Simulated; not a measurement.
# Tl2S4In2Bi2YIO4, a composed functional: a self-consistent calculation at fixed positions

Program: an electronic-structure code (development build), plane waves with its own PAW datasets. The cell is a stack of two films. It was generated, and needn't be a real material.

## Input

Lengths are in Å, energies in eV and positions fractional. Keys for the starting density, mixing and convergence are left out.

```yaml
crystal:
  lattice:
    - [3.986236, -0.012135, -0.059467]
    - [-0.944936, -12.846858, 0.168794]
    - [-0.108649, -0.084808, 7.095416]
  atoms:
    - { symbol: Tl, position: [0.272772, 0.164821, 0.138168] }
    - { symbol: S, position: [0.705068, 0.028276, 0.408486] }
    - { symbol: S, position: [0.892387, 0.351572, 0.240089] }
    - { symbol: S, position: [0.139223, 0.845515, 0.289761] }
    - { symbol: S, position: [0.985033, 0.545359, 0.532528] }
    - { symbol: Tl, position: [0.117078, 0.66432, 0.038997] }
    - { symbol: In, position: [0.711334, 0.930716, 0.096908] }
    - { symbol: In, position: [0.423841, 0.434151, 0.379857] }
    - { symbol: Bi, position: [0.297002, 0.037732, 0.749612] }
    - { symbol: Bi, position: [0.307508, 0.509964, 0.970078] }
    - { symbol: "Y", position: [0.770016, 0.335743, 0.661296] }
    - { symbol: I, position: [0.806454, 0.791346, 0.883219] }
    - { symbol: O, position: [0.274352, 0.229488, 0.588546] }
    - { symbol: O, position: [0.764776, 0.151632, 0.801682] }
    - { symbol: O, position: [0.300399, 0.46459, 0.720266] }
    - { symbol: O, position: [0.800359, 0.398832, 0.926847] }
kpoints:
  mp_grid: { grid: [5, 2, 3], shift: [0.5, 0.5, 0.0] }
magnetization:
  spin_polarized: false
scf:
  occupations: { method: fermi_dirac }
  lower_state_search: "off"
hamiltonian:
  pseudopotentials: { kind: paw }
  xc: { exchange: r2scan, correlation: pbe }
basis:
  ecutwfc: 500
```

## Result

- Free energy: -76229.0596 eV per cell, -4764.3162 eV per atom (its zero depends on the PAW datasets)
- Energy extrapolated to zero smearing: -76228.9314 eV per cell
- Valence electrons: 158
- k-points at the start of the run: 15
- Spin: not polarised

Electrons near each atom are the smooth valence density's integral over a sphere (radii in Å: Tl 1.40, S 1.32, In 1.40, Bi 1.40, Y 1.40, I 1.40, O 0.95). The spheres may overlap, only waves up to 11 Å⁻¹ are summed, and the values aren't ionic charges.

| Atom | Electrons |
|---|---|
| Tl 1 | 11.12 |
| S 2 | 5.16 |
| S 3 | 5.36 |
| S 4 | 5.23 |
| S 5 | 5.23 |
| Tl 6 | 11.87 |
| In 7 | 11.60 |
| In 8 | 11.50 |
| Bi 9 | 12.50 |
| Bi 10 | 13.38 |
| Y 11 | 8.95 |
| I 12 | 15.49 |
| O 13 | 5.50 |
| O 14 | 5.49 |
| O 15 | 5.79 |
| O 16 | 5.66 |

Long-wave Fourier components of the smooth valence density, as its integral over the cell times exp(-iG·r), in electrons:

| h k l | d, Å | Re | Im |
|---|---|---|---|
| 0 1 0 | 12.847 | -7.95 | -10.2 |
| 0 0 1 | 7.091 | 28.8 | 12.2 |
| 0 2 0 | 6.423 | 15.8 | 11.4 |
| 0 1 1 | 6.273 | 7.59 | 23.5 |
| 0 1 -1 | 6.146 | -0.20 | 24.5 |
| 0 2 1 | 4.819 | -0.44 | -6.77 |
| 0 2 -1 | 4.705 | -9.86 | -5.79 |
| 0 3 0 | 4.282 | -13.8 | -18.3 |
| 1 0 0 | 3.975 | 1.46 | -6.78 |
| 1 -1 0 | 3.875 | 7.20 | -0.09 |
| 1 1 0 | 3.725 | -10.4 | 25.8 |
| 0 3 1 | 3.705 | 3.68 | -0.94 |
| 0 3 -1 | 3.627 | -21.5 | -0.23 |
| 0 0 2 | 3.546 | 2.29 | 1.61 |

This state isn't known to be the ground state.
